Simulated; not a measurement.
# Rb2Ag4Se4S, PBE: a self-consistent calculation at fixed positions

Program: an electronic-structure code (development build), plane waves with its own PAW datasets. The cell is a crystal's, with a point defect. It was generated, and needn't be a real material.

## Input

Lengths are in Å, energies in eV and positions fractional. Keys for the starting density, mixing and convergence are left out.

```yaml
crystal:
  lattice:
    - [6.95144, 4.144223, 0.289794]
    - [-2.381535, 4.255747, -0.020559]
    - [4.921011, 0.05225, 8.20447]
  atoms:
    - { symbol: Rb, position: [0.013128, 0.994299, 0.011909] }
    - { symbol: Rb, position: [0.502346, 0.469858, 0.990937] }
    - { symbol: Ag, position: [0.34591, 0.3246, 0.63223] }
    - { symbol: Ag, position: [0.836122, 0.808806, 0.625335] }
    - { symbol: Ag, position: [0.134287, 0.195412, 0.382022] }
    - { symbol: Ag, position: [0.658322, 0.692696, 0.370346] }
    - { symbol: Se, position: [0.046001, 0.622236, 0.269035] }
    - { symbol: Se, position: [0.555818, 0.117926, 0.265423] }
    - { symbol: Se, position: [0.466549, 0.894591, 0.752999] }
    - { symbol: Se, position: [0.927151, 0.349042, 0.768517] }
    - { symbol: S, position: [0.222133, 0.744511, 0.509613] }
kpoints:
  mp_grid: { grid: [3, 4, 3], shift: [0.0, 0.0, 0.5] }
magnetization:
  spin_polarized: false
scf:
  occupations: { method: fermi_dirac }
  lower_state_search: "off"
hamiltonian:
  pseudopotentials: { kind: paw }
  xc: pbe
basis:
  ecutwfc: 420
```

## Result

- Free energy: -59676.8487 eV per cell, -5425.1681 eV per atom (its zero depends on the PAW datasets)
- Energy extrapolated to zero smearing: -59676.6940 eV per cell
- Valence electrons: 164
- k-points at the start of the run: 19
- Spin: not polarised

Electrons near each atom are the smooth valence density's integral over a sphere (radii in Å: Rb 1.40, Ag 1.40, Se 1.40, S 1.32). The spheres may overlap, only waves up to 11 Å⁻¹ are summed, and the values aren't ionic charges.

| Atom | Electrons |
|---|---|
| Rb 1 | 7.47 |
| Rb 2 | 7.49 |
| Ag 3 | 17.79 |
| Ag 4 | 17.89 |
| Ag 5 | 17.82 |
| Ag 6 | 17.84 |
| Se 7 | 14.86 |
| Se 8 | 14.81 |
| Se 9 | 14.88 |
| Se 10 | 14.80 |
| S 11 | 4.92 |

Long-wave Fourier components of the smooth valence density, as its integral over the cell times exp(-iG·r), in electrons:

| h k l | d, Å | Re | Im |
|---|---|---|---|
| 0 0 1 | 8.034 | -40.9 | 1.08 |
| 1 0 1 | 7.427 | -2.14 | -0.31 |
| 1 0 0 | 7.021 | 1.08 | 0.95 |
| 0 1 -1 | 4.678 | -2.92 | -7.56 |
| 0 1 0 | 4.652 | 1.30 | 1.38 |
| 1 0 2 | 4.615 | 1.42 | -5.14 |
| 1 0 -1 | 4.326 | -1.03 | 6.75 |
| 1 1 0 | 4.226 | -40.4 | 1.37 |
| 1 -1 1 | 4.123 | -37.8 | -1.15 |
| 2 0 1 | 4.038 | -42.3 | 0.20 |
| 0 0 2 | 4.017 | -36.3 | 8.21 |
| 1 1 1 | 3.784 | 38.6 | -1.90 |
| 1 -1 2 | 3.736 | 37.1 | -11.1 |
| 2 0 2 | 3.713 | 23.9 | 6.85 |

This state isn't known to be the ground state.
